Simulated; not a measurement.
# Mg2Mo2N4, PBE: a self-consistent calculation at fixed positions

Program: an electronic-structure code (development build), plane waves with its own PAW datasets. The cell is strained, with displaced atoms. It was generated, and needn't be a real material.

## Input

Lengths are in Å, energies in eV and positions fractional. Keys for the starting density, mixing and convergence are left out.

```yaml
crystal:
  lattice:
    - [2.808565, -0.001513, 0.083139]
    - [-1.405588, 2.462352, -0.060413]
    - [0.301338, -0.078865, 10.213327]
  atoms:
    - { symbol: Mg, position: [0.970044, 0.056017, 0.994708] }
    - { symbol: Mg, position: [0.008114, 0.038672, 0.495283] }
    - { symbol: Mo, position: [0.27003, 0.663799, 0.746738] }
    - { symbol: Mo, position: [0.647395, 0.338293, 0.255363] }
    - { symbol: "N", position: [0.326741, 0.738988, 0.13751] }
    - { symbol: "N", position: [0.577273, 0.297571, 0.622835] }
    - { symbol: "N", position: [0.31037, 0.690317, 0.368362] }
    - { symbol: "N", position: [0.737218, 0.383344, 0.864816] }
kpoints:
  mp_grid: { grid: [7, 7, 2], shift: [0.5, 0.0, 0.0] }
magnetization:
  spin_polarized: false
scf:
  occupations: { method: fermi_dirac }
  lower_state_search: "off"
hamiltonian:
  pseudopotentials: { kind: paw }
  xc: pbe
basis:
  ecutwfc: 420
```

## Result

- Free energy: -15299.2505 eV per cell, -1912.4063 eV per atom (its zero depends on the PAW datasets)
- Energy extrapolated to zero smearing: -15299.2469 eV per cell
- Valence electrons: 68
- k-points at the start of the run: 50
- Spin: not polarised

Electrons near each atom are the smooth valence density's integral over a sphere (radii in Å: Mg 1.40, Mo 1.40, N 1.02). The spheres may overlap, only waves up to 11 Å⁻¹ are summed, and the values aren't ionic charges.

| Atom | Electrons |
|---|---|
| Mg 1 | 9.92 |
| Mg 2 | 10.24 |
| Mo 3 | 13.99 |
| Mo 4 | 13.97 |
| N 5 | 5.21 |
| N 6 | 5.19 |
| N 7 | 5.30 |
| N 8 | 5.37 |

Long-wave Fourier components of the smooth valence density, as the integral over the cell of the density times exp(-iG·r), in electrons:

| h k l | d, Å | Re | Im |
|---|---|---|---|
| 0 0 1 | 10.199 | -1.14 | -0.20 |
| 0 0 2 | 5.099 | -6.48 | 1.36 |
| 0 0 3 | 3.400 | 0.56 | 0.64 |
| 0 0 4 | 2.550 | 14.1 | 0.84 |
| 0 1 0 | 2.461 | 1.83 | -2.89 |
| 1 -1 0 | 2.438 | -1.77 | 1.06 |
| 1 0 0 | 2.437 | 3.35 | -1.25 |
| 1 -1 1 | 2.403 | -4.68 | 1.53 |
| 0 1 -1 | 2.401 | 2.45 | 1.27 |
| 1 0 1 | 2.394 | 5.19 | 5.29 |
| 0 1 1 | 2.384 | -2.96 | -1.01 |
| 1 0 -1 | 2.347 | -2.07 | -0.05 |
| 1 -1 -1 | 2.340 | 1.48 | 3.09 |
| 1 -1 2 | 2.251 | 17.3 | 5.78 |

This state isn't known to be the ground state.
